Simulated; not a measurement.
# EuB6, PBE: a self-consistent calculation at fixed positions

Program: an electronic-structure code (development build), plane waves with its own PAW datasets. The cell is strained, with displaced atoms. It was generated, and needn't be a real material.

## Input

Lengths are in Å, energies in eV and positions fractional. Keys for the starting density, mixing and convergence are left out.

```yaml
crystal:
  lattice:
    - [4.101537, -0.10901, 0.002662]
    - [-0.10901, 4.329694, -0.015803]
    - [0.002662, -0.015803, 4.234135]
  atoms:
    - { symbol: Eu, position: [0.001632, 0.997649, 0.007176] }
    - { symbol: B, position: [0.198117, 0.509456, 0.508958] }
    - { symbol: B, position: [0.499249, 0.206499, 0.482367] }
    - { symbol: B, position: [0.813448, 0.530377, 0.494029] }
    - { symbol: B, position: [0.511921, 0.809204, 0.466263] }
    - { symbol: B, position: [0.470043, 0.515344, 0.203861] }
    - { symbol: B, position: [0.499802, 0.488095, 0.809306] }
kpoints:
  mp_grid: { grid: [5, 4, 4], shift: [0.0, 0.0, 0.5] }
magnetization:
  spin_polarized: false
scf:
  occupations: { method: fermi_dirac }
  lower_state_search: "off"
hamiltonian:
  pseudopotentials: { kind: paw }
  xc: pbe
basis:
  ecutwfc: 420
```

## Result

- Free energy: -9698.0655 eV per cell, -1385.4379 eV per atom (its zero depends on the PAW datasets)
- Energy extrapolated to zero smearing: -9697.6458 eV per cell
- Valence electrons: 35
- k-points at the start of the run: 40
- Spin: not polarised

Electrons near each atom are the smooth valence density's integral over a sphere (radii in Å: Eu 1.40, B 1.15). The spheres may overlap, only waves up to 11 Å⁻¹ are summed, and the values aren't ionic charges.

| Atom | Electrons |
|---|---|
| Eu 1 | 14.67 |
| B 2 | 3.59 |
| B 3 | 3.28 |
| B 4 | 3.43 |
| B 5 | 3.39 |
| B 6 | 3.55 |
| B 7 | 3.26 |

Long-wave Fourier components of the smooth valence density, as the integral over the cell of the density times exp(-iG·r), in electrons:

| h k l | d, Å | Re | Im |
|---|---|---|---|
| 0 1 0 | 4.325 | 5.39 | 0.71 |
| 0 0 1 | 4.234 | 5.41 | -1.25 |
| 1 0 0 | 4.098 | 5.50 | -0.42 |
| 1 -1 0 | 3.054 | 10.9 | -0.01 |
| 0 1 -1 | 3.037 | 10.4 | 0.42 |
| 0 1 1 | 3.015 | 11.0 | -0.74 |
| 1 0 1 | 2.946 | 10.1 | -0.16 |
| 1 0 -1 | 2.943 | 10.3 | -0.31 |
| 1 1 0 | 2.901 | 9.87 | 0.57 |
| 1 -1 1 | 2.484 | 10.2 | -0.39 |
| 1 -1 -1 | 2.470 | 9.42 | 0.21 |
| 1 1 -1 | 2.398 | 9.86 | 0.15 |
| 1 1 1 | 2.388 | 9.50 | -0.41 |
| 0 2 0 | 2.163 | 8.32 | -0.08 |

This state isn't known to be the ground state. Spin polarisation was switched off, and a magnetic state may lie much lower.
